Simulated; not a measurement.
# Ge2La2, a composed functional: a self-consistent calculation at fixed positions

Program: an electronic-structure code (development build), plane waves with its own PAW datasets. The cell is a known structure type with other elements put in, at an estimated volume, with no exact symmetry. It was generated, and needn't be a real material.

## Input

Lengths are in Å, energies in eV and positions fractional. Keys for the starting density, mixing and convergence are left out.

```yaml
crystal:
  lattice:
    - [-4.38951703, -0.0905822, 0.09463903]
    - [-0.1063362, -5.11963016, -0.01452686]
    - [-0.07747422, 2.57689814, 5.93325835]
  atoms:
    - { symbol: Ge, position: [0.753691, 0.07742, 0.132948] }
    - { symbol: Ge, position: [0.249189, 0.943656, 0.866329] }
    - { symbol: La, position: [0.746203, 0.355112, 0.719602] }
    - { symbol: La, position: [0.236306, 0.656984, 0.269908] }
kpoints:
  mp_grid: { grid: [4, 4, 3], shift: [0.0, 0.5, 0.5] }
magnetization:
  spin_polarized: false
scf:
  occupations: { method: fermi_dirac }
  lower_state_search: "off"
hamiltonian:
  pseudopotentials: { kind: paw }
  xc:
    exchange: { pbe: { weight: 1.0, kappa: 0.648, mu: 0.2398 } }
    correlation: pbesol
basis:
  ecutwfc: 420
```

## Result

- Free energy: -21169.2939 eV per cell, -5292.3235 eV per atom (its zero depends on the PAW datasets)
- Energy extrapolated to zero smearing: -21169.2223 eV per cell
- Valence electrons: 50
- k-points at the start of the run: 24
- Spin: not polarised

Electrons near each atom are the smooth valence density's integral over a sphere (radii in Å: Ge 1.40, La 1.40). The spheres may overlap, only waves up to 11 Å⁻¹ are summed, and the values aren't ionic charges.

| Atom | Electrons |
|---|---|
| Ge 1 | 12.81 |
| Ge 2 | 12.81 |
| La 3 | 8.10 |
| La 4 | 8.10 |

Long-wave Fourier components of the smooth valence density, as its integral over the cell times exp(-iG·r), in electrons:

| h k l | d, Å | Re | Im |
|---|---|---|---|
| 0 0 1 | 5.922 | 14.3 | -0.05 |
| 0 1 -1 | 4.709 | 11.8 | -0.78 |
| 0 1 0 | 4.685 | 13.5 | -1.12 |
| 1 0 0 | 4.383 | 0.71 | 0.02 |
| 1 0 1 | 3.599 | 5.89 | -1.02 |
| 1 0 -1 | 3.452 | -5.83 | 0.39 |
| 1 1 0 | 3.293 | 15.8 | -0.53 |
| 1 1 -1 | 3.242 | -14.4 | 0.72 |
| 1 -1 1 | 3.176 | 14.2 | 1.24 |
| 0 1 -2 | 3.136 | 12.8 | -1.14 |
| 1 -1 0 | 3.116 | -14.7 | -1.09 |
| 0 1 1 | 3.115 | 13.5 | -0.42 |
| 0 0 2 | 2.961 | -9.48 | -0.49 |
| 1 1 1 | 2.614 | 19.8 | -1.08 |

This state isn't known to be the ground state.
